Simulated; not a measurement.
# CsGe2Cd2, a composed functional: a self-consistent calculation at fixed positions

Program: an electronic-structure code (development build), plane waves with its own PAW datasets. The cell is a known structure type with other elements put in, at an estimated volume. It was generated, and needn't be a real material.

## Input

Lengths are in Å, energies in eV and positions fractional. Keys for the starting density, mixing and convergence are left out.

```yaml
crystal:
  lattice:
    - [0.0, 4.823554, 0.0]
    - [4.823554, 0.0, 0.0]
    - [2.411777, 2.411777, -6.151089]
  atoms:
    - { symbol: Cs, position: [0.0, 0.0, 0.0] }
    - { symbol: Ge, position: [0.391, 0.391, 0.218] }
    - { symbol: Ge, position: [0.609, 0.609, 0.782] }
    - { symbol: Cd, position: [0.75, 0.25, 0.5] }
    - { symbol: Cd, position: [0.25, 0.75, 0.5] }
kpoints:
  mp_grid: { grid: [4, 4, 3], shift: [0.0, 0.0, 0.5] }
magnetization:
  spin_polarized: false
scf:
  occupations: { method: fermi_dirac }
  lower_state_search: "off"
hamiltonian:
  pseudopotentials: { kind: paw }
  xc: { exchange: { rpw86: 0.11, pbe: 0.89 }, correlation: lyp }
basis:
  ecutwfc: 420
```

## Result

- Free energy: -30782.1685 eV per cell, -6156.4337 eV per atom (its zero depends on the PAW datasets)
- Energy extrapolated to zero smearing: -30782.1383 eV per cell
- Valence electrons: 77
- k-points at the start of the run: 17
- Spin: not polarised

Electrons near each atom are the smooth valence density's integral over a sphere (radii in Å: Cs 1.40, Ge 1.40, Cd 1.40). The spheres may overlap, only waves up to 11 Å⁻¹ are summed, and the values aren't ionic charges.

| Atom | Electrons |
|---|---|
| Cs 1 | 6.76 |
| Ge 2 | 12.78 |
| Ge 3 | 12.78 |
| Cd 4 | 18.66 |
| Cd 5 | 18.66 |

Long-wave Fourier components of the smooth valence density, as its integral over the cell times exp(-iG·r), in electrons:

| h k l | d, Å | Re | Im |
|---|---|---|---|
| 0 0 1 | 6.151 | -24.2 | 0.00 |
| 0 1 0 | 4.491 | -12.7 | 0.00 |
| 1 0 0 | 4.491 | -12.7 | 0.00 |
| 0 1 1 | 4.491 | -12.7 | 0.00 |
| 1 0 1 | 4.491 | -12.7 | 0.00 |
| 1 1 1 | 3.411 | -4.69 | 0.00 |
| 1 -1 0 | 3.411 | -4.70 | 0.00 |
| 0 1 2 | 3.124 | 12.5 | 0.00 |
| 0 1 -1 | 3.124 | 12.5 | 0.00 |
| 1 0 2 | 3.124 | 12.5 | 0.00 |
| 1 0 -1 | 3.124 | 12.5 | 0.00 |
| 0 0 2 | 3.075 | 12.3 | 0.00 |
| 1 1 0 | 2.983 | 33.6 | 0.00 |
| 1 1 2 | 2.983 | 33.6 | 0.00 |

This state isn't known to be the ground state.
